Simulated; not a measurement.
# Ca2Ni2N2, r2SCAN: a self-consistent calculation at fixed positions

Program: an electronic-structure code (development build), plane waves with its own PAW datasets. The cell is strained, with displaced atoms. It was generated, and needn't be a real material.

## Input

Lengths are in Å, energies in eV and positions fractional. Keys for the starting density, mixing and convergence are left out.

```yaml
crystal:
  lattice:
    - [3.65097, -0.00561, 0.049729]
    - [-0.00561, 3.678622, 0.004341]
    - [0.097345, 0.008497, 7.106383]
  atoms:
    - { symbol: Ca, position: [0.004925, 0.995704, 0.244317] }
    - { symbol: Ca, position: [0.047411, 0.998554, 0.762297] }
    - { symbol: Ni, position: [0.498814, 0.515862, 0.005624] }
    - { symbol: Ni, position: [0.467556, 0.503149, 0.492103] }
    - { symbol: "N", position: [0.973615, 0.468751, 0.021038] }
    - { symbol: "N", position: [0.543224, 0.044816, 0.468417] }
kpoints:
  mp_grid: { grid: [5, 5, 3], shift: [0.0, 0.0, 0.0] }
magnetization:
  spin_polarized: false
scf:
  occupations: { method: fermi_dirac, width: 0.1193 }
  lower_state_search: "off"
hamiltonian:
  pseudopotentials: { kind: paw }
  xc: r2scan
basis:
  ecutwfc: 500
```

## Result

- Free energy: -16106.9242 eV per cell, -2684.4874 eV per atom (its zero depends on the PAW datasets)
- Energy extrapolated to zero smearing: -16106.8238 eV per cell
- Valence electrons: 66
- k-points at the start of the run: 38
- Spin: not polarised

Electrons near each atom are the smooth valence density's integral over a sphere (radii in Å: Ca 1.40, Ni 1.38, N 1.02). The spheres may overlap, only waves up to 11 Å⁻¹ are summed, and the values aren't ionic charges.

| Atom | Electrons |
|---|---|
| Ca 1 | 8.66 |
| Ca 2 | 8.45 |
| Ni 3 | 18.19 |
| Ni 4 | 18.12 |
| N 5 | 4.93 |
| N 6 | 4.89 |

Long-wave Fourier components of the smooth valence density, as its integral over the cell times exp(-iG·r), in electrons:

| h k l | d, Å | Re | Im |
|---|---|---|---|
| 0 0 1 | 7.104 | 1.03 | -3.05 |
| 0 1 0 | 3.679 | -16.5 | 0.13 |
| 1 0 0 | 3.650 | -16.4 | -3.53 |
| 0 0 2 | 3.552 | 23.8 | 1.43 |
| 1 0 1 | 3.283 | 9.14 | 3.34 |
| 0 1 1 | 3.270 | -6.41 | 2.34 |
| 0 1 -1 | 3.263 | -6.13 | 0.60 |
| 1 0 -1 | 3.211 | 5.59 | 1.23 |
| 1 -1 0 | 2.595 | 28.5 | 2.47 |
| 1 1 0 | 2.587 | 29.3 | 0.23 |
| 1 0 2 | 2.581 | -33.7 | -1.67 |
| 0 1 2 | 2.558 | -34.3 | 1.89 |
| 0 1 -2 | 2.552 | -34.7 | -1.89 |
| 1 0 -2 | 2.512 | -33.5 | 1.91 |

This state isn't known to be the ground state.
